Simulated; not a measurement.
# Cl2Gd2C, a composed functional: a self-consistent calculation at fixed positions

Program: an electronic-structure code (development build), plane waves with its own PAW datasets. The cell is strained, with displaced atoms. It was generated, and needn't be a real material.

## Input

Lengths are in Å, energies in eV and positions fractional. Keys for the starting density, mixing and convergence are left out.

```yaml
crystal:
  lattice:
    - [1.81091, 3.054873, -0.019699]
    - [-1.991199, 3.158963, -0.083986]
    - [0.16159, -0.15047, 9.504059]
  atoms:
    - { symbol: Cl, position: [0.378302, 0.286044, 0.832154] }
    - { symbol: Cl, position: [0.643693, 0.667302, 0.181872] }
    - { symbol: Gd, position: [0.366738, 0.332015, 0.356188], spin: 7.0 }
    - { symbol: Gd, position: [0.65407, 0.719785, 0.656835], spin: 7.0 }
    - { symbol: C, position: [0.968757, 0.031512, 0.498651] }
kpoints:
  mp_grid: { grid: [6, 5, 2], shift: [0, 0, 0] }
magnetization:
  spin_polarized: true
scf:
  occupations: { method: fermi_dirac }
hamiltonian:
  pseudopotentials: { kind: paw }
  xc:
    exchange: pbe
    correlation: pbe
    exx: { coeff: 0.474, omega: 0.31 }
basis:
  ecutwfc: 420
```

## Result

- Free energy: -21094.7173 eV per cell, -4218.9435 eV per atom (its zero depends on the PAW datasets)
- Energy extrapolated to zero smearing: -21094.7171 eV per cell
- Valence electrons: 54
- k-points at the start of the run: 32
- Spin: collinear
- Total spin moment of the cell: about 14.0 μB

Electrons near each atom are the smooth valence density's integral over a sphere (radii in Å: Cl 1.28, Gd 1.40, C 1.06). The spheres may overlap, only waves up to 11 Å⁻¹ are summed, and the values aren't ionic charges. The spin moments are the program's own, from other spheres that don't overlap.

| Atom | Electrons | Spin moment, μB |
|---|---|---|
| Cl 1 | 6.36 | -0.02 |
| Cl 2 | 6.35 | -0.02 |
| Gd 3 | 15.78 | 6.93 |
| Gd 4 | 15.74 | 6.97 |
| C 5 | 3.68 | -0.20 |

Long-wave Fourier components of the smooth valence density, as its integral over the cell times exp(-iG·r), in electrons:

| h k l | d, Å | Re | Im |
|---|---|---|---|
| 0 0 1 | 9.496 | -17.6 | 0.48 |
| 0 0 2 | 4.748 | -11.2 | 1.31 |
| 0 1 0 | 3.321 | -7.80 | 0.26 |
| 0 1 -1 | 3.180 | 10.7 | -3.47 |
| 0 0 3 | 3.166 | 10.5 | -1.62 |
| 1 0 0 | 3.161 | -15.9 | 1.79 |
| 1 1 0 | 3.102 | -11.6 | 2.29 |
| 0 1 1 | 3.092 | -9.27 | 3.47 |
| 1 0 1 | 3.009 | -5.60 | -0.26 |
| 1 0 -1 | 2.989 | 11.5 | -0.81 |
| 1 1 -1 | 2.976 | -6.12 | 1.99 |
| 1 1 1 | 2.922 | 10.3 | -5.68 |
| 0 1 -2 | 2.781 | -16.2 | -0.02 |
| 0 1 2 | 2.666 | 25.9 | -4.56 |

This state isn't known to be the ground state.
